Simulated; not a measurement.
# O, PBE: a self-consistent calculation at fixed positions

Program: an electronic-structure code (development build), plane waves with its own PAW datasets. The system is an isolated atom, molecule or cluster in a periodic box.

## Input

Lengths are in Å, energies in eV and positions fractional. Keys for the starting density, mixing and convergence are left out.

```yaml
crystal:
  lattice:
    - [7.731085, 0.0, 0.0]
    - [0.0, 6.600062, 0.0]
    - [0.0, 0.0, 6.767859]
  atoms:
    - { symbol: O, position: [0.852103, 0.502521, 0.882482] }
kpoints:
  mp_grid: { grid: [1, 1, 1], shift: [0.0, 0.0, 0.0] }
magnetization:
  spin_polarized: false
scf:
  occupations: { method: fermi_dirac }
  lower_state_search: "off"
hamiltonian:
  pseudopotentials: { kind: paw }
  xc: pbe
basis:
  ecutwfc: 420
```

## Result

- Free energy: -560.3356 eV per cell, -560.3356 eV per atom (its zero depends on the PAW datasets)
- Energy extrapolated to zero smearing: -560.1446 eV per cell
- Valence electrons: 6
- k-points at the start of the run: 1
- Spin: not polarised

Electrons near each atom are the smooth valence density's integral over a sphere (radii in Å: O 0.95). The spheres may overlap, only waves up to 11 Å⁻¹ are summed, and the values aren't ionic charges.

| Atom | Electrons |
|---|---|
| O 1 | 5.00 |

Long-wave Fourier components of the smooth valence density, as its integral over the cell times exp(-iG·r), in electrons:

| h k l | d, Å | Re | Im |
|---|---|---|---|
| 1 0 0 | 7.731 | 3.38 | 4.53 |
| 0 0 1 | 6.768 | 4.11 | 3.74 |
| 0 1 0 | 6.600 | -5.53 | 0.09 |
| 1 0 1 | 5.092 | -0.51 | 5.22 |
| 1 0 -1 | 5.092 | 5.15 | 1.00 |
| 1 1 0 | 5.020 | -3.20 | -4.14 |
| 1 -1 0 | 5.020 | -3.06 | -4.24 |
| 0 1 1 | 4.725 | -3.86 | -3.40 |
| 0 1 -1 | 4.725 | -3.75 | 3.52 |
| 1 1 1 | 4.032 | 0.39 | -4.85 |
| 1 1 -1 | 4.032 | -4.79 | -0.85 |
| 1 -1 1 | 4.032 | 0.55 | -4.84 |
| 1 -1 -1 | 4.032 | -4.77 | -1.00 |
| 2 0 0 | 3.865 | -1.36 | 4.59 |

This state isn't known to be the ground state.
